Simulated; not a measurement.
# C4BOH9, r2SCAN: a self-consistent calculation at fixed positions

Program: an electronic-structure code (development build), plane waves with its own PAW datasets. The system is an isolated atom, molecule or cluster in a periodic box.

## Input

Lengths are in Å, energies in eV and positions fractional. Keys for the starting density, mixing and convergence are left out.

```yaml
crystal:
  lattice:
    - [11.157734, 0.0, 0.0]
    - [0.0, 12.165896, 0.0]
    - [0.0, 0.0, 11.644689]
  atoms:
    - { symbol: C, position: [0.381743794, 0.519294748, 0.605498362] }
    - { symbol: C, position: [0.505174463, 0.540547127, 0.556284434] }
    - { symbol: C, position: [0.529909021, 0.639314909, 0.521035658] }
    - { symbol: B, position: [0.602484176, 0.45908267, 0.568570039] }
    - { symbol: O, position: [0.672308862, 0.408649263, 0.46336745] }
    - { symbol: C, position: [0.579066415, 0.362954092, 0.386993053] }
    - { symbol: H, position: [0.327691138, 0.470942148, 0.541924121] }
    - { symbol: H, position: [0.390319273, 0.471798662, 0.686012162] }
    - { symbol: H, position: [0.334811897, 0.588426563, 0.624053254] }
    - { symbol: H, position: [0.604585445, 0.657947375, 0.478972698] }
    - { symbol: H, position: [0.458347447, 0.699463916, 0.508132704] }
    - { symbol: H, position: [0.629670035, 0.418776821, 0.662173258] }
    - { symbol: H, position: [0.614900167, 0.337568497, 0.313987838] }
    - { symbol: H, position: [0.524205644, 0.428448669, 0.366102996] }
    - { symbol: H, position: [0.535154259, 0.300536084, 0.429031179] }
kpoints:
  mp_grid: { grid: [1, 1, 1], shift: [0.0, 0.0, 0.0] }
magnetization:
  spin_polarized: false
scf:
  occupations: { method: gaussian, width: 0.0638 }
  lower_state_search: "off"
hamiltonian:
  pseudopotentials: { kind: paw }
  xc: r2scan
basis:
  ecutwfc: 500
```

## Result

- Free energy: -1874.0398 eV per cell, -124.9360 eV per atom (its zero depends on the PAW datasets)
- Energy extrapolated to zero smearing: -1874.0398 eV per cell
- Valence electrons: 34
- k-points at the start of the run: 1
- Spin: not polarised

Electrons near each atom are the smooth valence density's integral over a sphere (radii in Å: C 1.06, B 1.15, O 0.95, H 0.66). The spheres may overlap, only waves up to 11 Å⁻¹ are summed, and the values aren't ionic charges.

| Atom | Electrons |
|---|---|
| C 1 | 4.69 |
| C 2 | 4.80 |
| C 3 | 4.76 |
| B 4 | 3.49 |
| O 5 | 5.80 |
| C 6 | 4.88 |
| H 7 | 0.84 |
| H 8 | 0.86 |
| H 9 | 0.98 |
| H 10 | 1.01 |
| H 11 | 0.87 |
| H 12 | 0.77 |
| H 13 | 1.03 |
| H 14 | 0.97 |
| H 15 | 0.97 |

Long-wave Fourier components of the smooth valence density, as its integral over the cell times exp(-iG·r), in electrons:

| h k l | d, Å | Re | Im |
|---|---|---|---|
| 0 1 0 | 12.166 | -26.4 | -3.23 |
| 0 0 1 | 11.645 | -28.1 | 2.11 |
| 1 0 0 | 11.158 | -25.4 | 6.85 |
| 0 1 1 | 8.412 | 17.4 | -1.67 |
| 0 1 -1 | 8.412 | 26.1 | 4.96 |
| 1 1 0 | 8.223 | 24.8 | -3.41 |
| 1 -1 0 | 8.223 | 14.0 | -5.40 |
| 1 0 1 | 8.056 | 25.6 | -7.81 |
| 1 0 -1 | 8.056 | 16.3 | -4.76 |
| 1 1 1 | 6.717 | -20.3 | 5.72 |
| 1 1 -1 | 6.717 | -19.9 | 3.31 |
| 1 -1 1 | 6.717 | -18.8 | 7.85 |
| 1 -1 -1 | 6.717 | -4.57 | 0.28 |
| 0 2 0 | 6.083 | 10.7 | 5.05 |

This state isn't known to be the ground state.
